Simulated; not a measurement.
# La2NiO4, r2SCAN +U: a self-consistent calculation at fixed positions

Program: an electronic-structure code (development build), plane waves with its own PAW datasets. The cell matches entry 2002192 of the Crystallography Open Database, at 1.018 times its volume per atom.

## Input

Lengths are in Å, energies in eV and positions fractional. Keys for the starting density, mixing and convergence are left out.

```yaml
crystal:
  lattice:
    - [-1.94589016, 1.94589016, 6.36022925]
    - [1.94589016, -1.94589016, 6.36022925]
    - [1.94589016, 1.94589016, -6.36022925]
  atoms:
    - { symbol: La, position: [0.3614, 0.3614, 0.0] }
    - { symbol: La, position: [0.6386, 0.6386, 0.0] }
    - { symbol: Ni, position: [0.0, 0.0, 0.0] }
    - { symbol: O, position: [0.5, 0.0, 0.5] }
    - { symbol: O, position: [0.0, 0.5, 0.5] }
    - { symbol: O, position: [0.177, 0.177, 0.0] }
    - { symbol: O, position: [0.823, 0.823, 0.0] }
kpoints:
  mp_grid: { grid: [5, 5, 6], shift: [0.0, 0.0, 0.5] }
magnetization:
  spin_polarized: true
scf:
  occupations: { method: fermi_dirac, width: 0.0341 }
hamiltonian:
  pseudopotentials: { kind: paw }
  xc: r2scan
  hubbard:
    projectors: all-electron-ortho-atomic
    sites: [{ species: Ni, l: d, u_eff: 4.92 }]
basis:
  ecutwfc: 500
```

## Result

- Free energy: -20658.2537 eV per cell, -2951.1791 eV per atom (its zero depends on the PAW datasets)
- Energy extrapolated to zero smearing: -20658.2536 eV per cell
- Valence electrons: 64
- k-points at the start of the run: 45
- Spin: collinear
- Total spin moment of the cell: about 2.0 μB

Electrons near each atom are the smooth valence density's integral over a sphere (radii in Å: La 1.40, Ni 1.38, O 0.95). The spheres may overlap, only waves up to 11 Å⁻¹ are summed, and the values aren't ionic charges. The spin moments are the program's own, from other spheres that don't overlap.

| Atom | Electrons | Spin moment, μB |
|---|---|---|
| La 1 | 8.14 | 0.00 |
| La 2 | 8.14 | 0.00 |
| Ni 3 | 18.08 | 1.71 |
| O 4 | 5.79 | 0.07 |
| O 5 | 5.79 | 0.07 |
| O 6 | 5.65 | 0.04 |
| O 7 | 5.65 | 0.04 |

Eigenvalues of the Hubbard occupation matrices (spin up; spin down):

- Ni 3 3d: 0.99 0.99 0.99 0.99 0.99; 0.10 0.15 0.99 0.99 0.99

Long-wave Fourier components of the smooth valence density, as its integral over the cell times exp(-iG·r), in electrons:

| h k l | d, Å | Re | Im |
|---|---|---|---|
| 1 1 -1 | 6.360 | 18.3 | 0.00 |
| 1 0 -1 | 3.721 | 12.1 | 0.00 |
| 0 1 0 | 3.721 | 12.1 | 0.00 |
| 0 1 -1 | 3.721 | 12.1 | 0.00 |
| 1 0 0 | 3.721 | 12.1 | 0.00 |
| 2 2 -2 | 3.180 | 12.6 | 0.00 |
| 1 2 -2 | 2.867 | 10.9 | 0.00 |
| 1 2 -1 | 2.867 | 10.9 | 0.00 |
| 2 1 -2 | 2.867 | 10.9 | 0.00 |
| 2 1 -1 | 2.867 | 10.9 | 0.00 |
| 0 0 1 | 2.752 | 19.8 | 0.00 |
| 1 -1 0 | 2.752 | 19.8 | 0.00 |
| 1 1 -2 | 2.526 | -1.63 | 0.00 |
| 2 0 -1 | 2.526 | -1.63 | 0.00 |

This state isn't known to be the ground state.
